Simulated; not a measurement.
# F6CdPtHg, PBE: a self-consistent calculation at fixed positions

Program: an electronic-structure code (development build), plane waves with its own PAW datasets. The cell is a crystal's, with a point defect. It was generated, and needn't be a real material.

## Input

Lengths are in Å, energies in eV and positions fractional. Keys for the starting density, mixing and convergence are left out.

```yaml
crystal:
  lattice:
    - [5.611906, -0.007721, 0.004106]
    - [-2.812639, 4.866926, 0.012524]
    - [-2.804271, 1.640912, 5.365382]
  atoms:
    - { symbol: F, position: [0.255316, 0.095235, 0.794848] }
    - { symbol: F, position: [0.917191, 0.381186, 0.775134] }
    - { symbol: F, position: [0.630316, 0.736088, 0.803591] }
    - { symbol: F, position: [0.755121, 0.912121, 0.211218] }
    - { symbol: F, position: [0.084737, 0.61035, 0.213251] }
    - { symbol: F, position: [0.361016, 0.249742, 0.205422] }
    - { symbol: Cd, position: [0.498688, 0.502418, 0.496569] }
    - { symbol: Pt, position: [0.992795, 0.997993, 0.00183] }
    - { symbol: Hg, position: [0.678883, 0.322081, 0.074234] }
kpoints:
  mp_grid: { grid: [4, 4, 4], shift: [0.5, 0.0, 0.5] }
magnetization:
  spin_polarized: true
scf:
  occupations: { method: gaussian, width: 0.1167 }
hamiltonian:
  pseudopotentials: { kind: paw }
  xc: pbe
total_charge: -1
basis:
  ecutwfc: 420
```

## Result

- Free energy: -39427.1897 eV per cell, -4380.7989 eV per atom (its zero depends on the PAW datasets)
- Energy extrapolated to zero smearing: -39427.1814 eV per cell
- Valence electrons: 101
- k-points at the start of the run: 32
- Spin: collinear
- Total spin moment of the cell: about 1.1 μB

Electrons near each atom are the smooth valence density's integral over a sphere (radii in Å: F 0.96, Cd 1.40, Pt 1.40, Hg 1.40). The spheres may overlap, only waves up to 11 Å⁻¹ are summed, and the values aren't ionic charges. The spin moments are the program's own, from other spheres that don't overlap.

| Atom | Electrons | Spin moment, μB |
|---|---|---|
| F 1 | 6.69 | 0.03 |
| F 2 | 6.67 | 0.07 |
| F 3 | 6.71 | 0.04 |
| F 4 | 6.72 | 0.03 |
| F 5 | 6.72 | 0.05 |
| F 6 | 6.75 | 0.04 |
| Cd 7 | 18.58 | -0.02 |
| Pt 8 | 17.12 | 0.71 |
| Hg 9 | 18.74 | 0.00 |

Long-wave Fourier components of the smooth valence density, as its integral over the cell times exp(-iG·r), in electrons:

| h k l | d, Å | Re | Im |
|---|---|---|---|
| 0 0 1 | 5.362 | 22.7 | -8.09 |
| 1 -1 -1 | 4.660 | -3.53 | -15.1 |
| 1 0 0 | 4.653 | -6.68 | 14.7 |
| 0 1 0 | 4.647 | -8.82 | -14.5 |
| 0 1 1 | 4.173 | 20.7 | -9.40 |
| 1 -1 0 | 4.161 | 23.9 | -11.0 |
| 1 0 -1 | 4.149 | 19.7 | 10.1 |
| 1 0 1 | 3.104 | 22.0 | 13.0 |
| 1 -1 -2 | 3.103 | 26.1 | -13.6 |
| 0 1 -1 | 3.090 | 23.1 | -12.1 |
| 1 -2 -1 | 2.811 | 19.9 | 4.21 |
| 2 -1 -1 | 2.806 | 19.9 | 4.42 |
| 1 1 0 | 2.804 | 18.3 | 0.12 |
| 0 1 2 | 2.691 | -14.5 | -1.23 |

This state isn't known to be the ground state.
